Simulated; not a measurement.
# Sn7Hf7Pd7, PBE: a self-consistent calculation at fixed positions

Program: an electronic-structure code (development build), plane waves with its own PAW datasets. The cell is a slab in vacuum. It was generated, and needn't be a real material.

## Input

Lengths are in Å, energies in eV and positions fractional. Keys for the starting density, mixing and convergence are left out.

```yaml
crystal:
  lattice:
    - [4.526654, 0.0, 0.0]
    - [2.36991, -3.968347, 0.0]
    - [0.0, 0.0, 35.312861]
  atoms:
    - { symbol: Sn, position: [0.73431, 0.776573, 0.078848] }
    - { symbol: Sn, position: [0.051154, 0.015853, 0.180967] }
    - { symbol: Sn, position: [0.293158, 0.385838, 0.28414] }
    - { symbol: Sn, position: [0.618188, 0.688482, 0.387104] }
    - { symbol: Sn, position: [0.874201, 0.03628, 0.494848] }
    - { symbol: Sn, position: [0.14948, 0.372998, 0.602991] }
    - { symbol: Sn, position: [0.459512, 0.698825, 0.698669] }
    - { symbol: Hf, position: [0.081964, 0.100685, 0.022744] }
    - { symbol: Hf, position: [0.35654, 0.431972, 0.131531] }
    - { symbol: Hf, position: [0.61797, 0.74733, 0.233509] }
    - { symbol: Hf, position: [0.952446, 0.029819, 0.337108] }
    - { symbol: Hf, position: [0.280821, 0.379956, 0.443783] }
    - { symbol: Hf, position: [0.535575, 0.689184, 0.546969] }
    - { symbol: Hf, position: [0.801262, 0.039312, 0.656081] }
    - { symbol: Pd, position: [0.382755, 0.400036, 0.053122] }
    - { symbol: Pd, position: [0.729651, 0.72838, 0.156823] }
    - { symbol: Pd, position: [0.982265, 0.05222, 0.262537] }
    - { symbol: Pd, position: [0.279817, 0.355378, 0.367022] }
    - { symbol: Pd, position: [0.528149, 0.716005, 0.471478] }
    - { symbol: Pd, position: [0.84712, 0.035782, 0.571848] }
    - { symbol: Pd, position: [0.128945, 0.359495, 0.679426] }
kpoints:
  mp_grid: { grid: [5, 5, 1], shift: [0.0, 0.0, 0.0] }
magnetization:
  spin_polarized: false
scf:
  occupations: { method: fermi_dirac }
  lower_state_search: "off"
hamiltonian:
  pseudopotentials: { kind: paw }
  xc: pbe
basis:
  ecutwfc: 420
```

## Result

- Free energy: -201037.8923 eV per cell, -9573.2330 eV per atom (its zero depends on the PAW datasets)
- Energy extrapolated to zero smearing: -201037.8147 eV per cell
- Valence electrons: 406
- k-points at the start of the run: 13
- Spin: not polarised

Electrons near each atom are the smooth valence density's integral over a sphere (radii in Å: Sn 1.40, Hf 1.40, Pd 1.40). The spheres may overlap, only waves up to 11 Å⁻¹ are summed, and the values aren't ionic charges.

| Atom | Electrons |
|---|---|
| Sn 1 | 12.37 |
| Sn 2 | 12.46 |
| Sn 3 | 12.39 |
| Sn 4 | 12.38 |
| Sn 5 | 12.44 |
| Sn 6 | 12.33 |
| Sn 7 | 12.34 |
| Hf 8 | 23.66 |
| Hf 9 | 23.89 |
| Hf 10 | 23.86 |
| Hf 11 | 23.85 |
| Hf 12 | 23.88 |
| Hf 13 | 23.85 |
| Hf 14 | 23.89 |
| Pd 15 | 17.46 |
| Pd 16 | 17.61 |
| Pd 17 | 17.57 |
| Pd 18 | 17.54 |
| Pd 19 | 17.58 |
| Pd 20 | 17.48 |
| Pd 21 | 17.51 |

Long-wave Fourier components of the smooth valence density, as its integral over the cell times exp(-iG·r), in electrons:

| h k l | d, Å | Re | Im |
|---|---|---|---|
| 0 0 1 | 35.313 | -84.1 | -102 |
| 0 0 2 | 17.656 | 15.5 | -88.2 |
| 0 0 3 | 11.771 | 31.3 | -15.5 |
| 0 0 4 | 8.828 | -8.34 | -0.03 |
| 0 0 5 | 7.063 | -15.3 | -34.4 |
| 0 0 6 | 5.886 | 32.2 | -30.7 |
| 0 0 7 | 5.045 | 15.4 | 6.92 |
| 0 0 8 | 4.414 | -15.6 | -23.2 |
| 1 1 0 | 3.977 | 9.17 | 9.29 |
| 0 1 0 | 3.968 | 7.70 | -2.44 |
| 1 1 1 | 3.952 | -3.30 | -1.42 |
| 1 1 -1 | 3.952 | -9.90 | -6.07 |
| 0 1 1 | 3.943 | 8.89 | -3.13 |
| 0 1 -1 | 3.943 | -13.7 | -9.47 |

This state isn't known to be the ground state.
